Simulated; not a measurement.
# Ir6Mn2, r2SCAN: a self-consistent calculation at fixed positions

Program: an electronic-structure code (development build), plane waves with its own PAW datasets. The cell is a known structure type with other elements put in, then strained and with its atoms displaced. It was generated, and needn't be a real material.

## Input

Lengths are in Å, energies in eV and positions fractional. Keys for the starting density, mixing and convergence are left out.

```yaml
crystal:
  lattice:
    - [2.696982, 4.634234, -0.023265]
    - [-2.794524, 4.690549, -0.018042]
    - [-0.004203, -0.019191, 4.346796]
  atoms:
    - { symbol: Ir, position: [0.821884, 0.844737, 0.244569] }
    - { symbol: Ir, position: [0.153997, 0.654563, 0.750346] }
    - { symbol: Ir, position: [0.343552, 0.836399, 0.237544] }
    - { symbol: Ir, position: [0.174884, 0.174067, 0.738017] }
    - { symbol: Ir, position: [0.832819, 0.327869, 0.262508] }
    - { symbol: Ir, position: [0.658046, 0.176086, 0.731123] }
    - { symbol: Mn, position: [0.331293, 0.33552, 0.237285] }
    - { symbol: Mn, position: [0.666341, 0.668346, 0.738623] }
kpoints:
  mp_grid: { grid: [4, 4, 4], shift: [0.0, 0.5, 0.0] }
magnetization:
  spin_polarized: false
scf:
  occupations: { method: methfessel_paxton, width: 0.0677 }
  lower_state_search: "off"
hamiltonian:
  pseudopotentials: { kind: paw }
  xc: r2scan
basis:
  ecutwfc: 500
```

## Result

- Free energy: -79499.6002 eV per cell, -9937.4500 eV per atom (its zero depends on the PAW datasets)
- Energy extrapolated to zero smearing: -79499.5990 eV per cell
- Valence electrons: 132
- k-points at the start of the run: 32
- Spin: not polarised

Electrons near each atom are the smooth valence density's integral over a sphere (radii in Å: Ir 1.40, Mn 1.40). The spheres may overlap, only waves up to 11 Å⁻¹ are summed, and the values aren't ionic charges.

| Atom | Electrons |
|---|---|
| Ir 1 | 16.20 |
| Ir 2 | 16.17 |
| Ir 3 | 16.14 |
| Ir 4 | 16.22 |
| Ir 5 | 16.19 |
| Ir 6 | 16.23 |
| Mn 7 | 14.87 |
| Mn 8 | 14.83 |

Long-wave Fourier components of the smooth valence density, as its integral over the cell times exp(-iG·r), in electrons:

| h k l | d, Å | Re | Im |
|---|---|---|---|
| 0 1 0 | 4.775 | 0.05 | -1.95 |
| 1 0 0 | 4.689 | -1.11 | 0.69 |
| 1 1 0 | 4.662 | -2.87 | 1.38 |
| 0 0 1 | 4.347 | -1.95 | -0.04 |
| 0 1 -1 | 3.219 | 0.20 | 4.82 |
| 0 1 1 | 3.210 | -0.17 | -0.45 |
| 1 0 -1 | 3.198 | -0.81 | -3.79 |
| 1 1 -1 | 3.193 | 0.52 | 3.23 |
| 1 0 1 | 3.178 | -0.04 | -1.95 |
| 1 1 1 | 3.165 | -1.38 | -0.67 |
| 1 -1 0 | 2.745 | 1.50 | 1.27 |
| 1 2 0 | 2.729 | 1.87 | -2.61 |
| 2 1 0 | 2.681 | 1.63 | 4.02 |
| 0 2 0 | 2.387 | -30.8 | 0.92 |

This state isn't known to be the ground state.
